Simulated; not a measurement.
# Ba2Ti2O6, r2SCAN +U: a self-consistent calculation at fixed positions

Program: an electronic-structure code (development build), plane waves with its own PAW datasets. The cell matches entry 9014743 of the Crystallography Open Database, at 0.983 times its volume per atom.

## Input

Lengths are in Å, energies in eV and positions fractional. Keys for the starting density, mixing and convergence are left out.

```yaml
crystal:
  lattice:
    - [3.99191204, 3.98070643, 0.0]
    - [3.96954059, -3.98070643, 0.0]
    - [0.01118573, 0.0111559, 3.98069649]
  atoms:
    - { symbol: Ba, position: [0.0, 0.0, 0.0] }
    - { symbol: Ba, position: [0.5, 0.5, 0.0] }
    - { symbol: Ti, position: [0.4872, 0.0, 0.4872] }
    - { symbol: Ti, position: [0.9872, 0.5, 0.4872] }
    - { symbol: O, position: [0.0109, 0.5, 0.0193] }
    - { symbol: O, position: [0.5109, 0.0, 0.0193] }
    - { symbol: O, position: [0.2651, 0.7542, 0.5109] }
    - { symbol: O, position: [0.7651, 0.2542, 0.5109] }
    - { symbol: O, position: [0.2651, 0.2458, 0.5109] }
    - { symbol: O, position: [0.7651, 0.7458, 0.5109] }
kpoints:
  mp_grid: { grid: [3, 3, 5], shift: [0.0, 0.5, 0.0] }
magnetization:
  spin_polarized: true
scf:
  occupations: { method: fermi_dirac, width: 0.0133 }
hamiltonian:
  pseudopotentials: { kind: paw }
  xc: r2scan
  hubbard:
    projectors: all-electron-ortho-atomic
    sites: [{ species: Ti, l: d, u_eff: 4.07 }]
total_charge: 1
basis:
  ecutwfc: 500
```

## Result

- Free energy: -20370.7520 eV per cell, -2037.0752 eV per atom (its zero depends on the PAW datasets)
- Energy extrapolated to zero smearing: -20370.7501 eV per cell
- Valence electrons: 79
- k-points at the start of the run: 16
- Spin: collinear
- Total spin moment of the cell: about 1.0 μB

Electrons near each atom are the smooth valence density's integral over a sphere (radii in Å: Ba 1.40, Ti 1.40, O 0.95). The spheres may overlap, only waves up to 11 Å⁻¹ are summed, and the values aren't ionic charges. The spin moments are the program's own, from other spheres that don't overlap.

| Atom | Electrons | Spin moment, μB |
|---|---|---|
| Ba 1 | 7.40 | 0.00 |
| Ba 2 | 7.40 | 0.00 |
| Ti 3 | 11.80 | -0.05 |
| Ti 4 | 11.80 | -0.05 |
| O 5 | 5.72 | 0.17 |
| O 6 | 5.72 | 0.17 |
| O 7 | 5.72 | 0.17 |
| O 8 | 5.72 | 0.17 |
| O 9 | 5.72 | 0.17 |
| O 10 | 5.72 | 0.17 |

Long-wave Fourier components of the smooth valence density, as its integral over the cell times exp(-iG·r), in electrons:

| h k l | d, Å | Re | Im |
|---|---|---|---|
| 0 0 1 | 3.981 | -16.8 | -1.24 |
| 1 1 0 | 3.981 | -16.8 | -1.24 |
| 1 -1 0 | 3.981 | -16.8 | -1.24 |
| 1 1 1 | 2.819 | 10.9 | 4.34 |
| 1 -1 1 | 2.819 | 10.9 | 4.34 |
| 2 0 0 | 2.819 | 10.9 | 4.34 |
| 1 1 -1 | 2.811 | 10.8 | 0.00 |
| 1 -1 -1 | 2.811 | 10.8 | 0.00 |
| 0 2 0 | 2.811 | 10.8 | 0.00 |
| 2 0 1 | 2.305 | 13.8 | -8.37 |
| 0 2 -1 | 2.296 | 14.0 | 2.80 |
| 0 2 1 | 2.296 | 14.0 | -2.80 |
| 2 0 -1 | 2.296 | 14.0 | -2.80 |
| 0 0 2 | 1.990 | 28.9 | -1.65 |

This state isn't known to be the ground state.
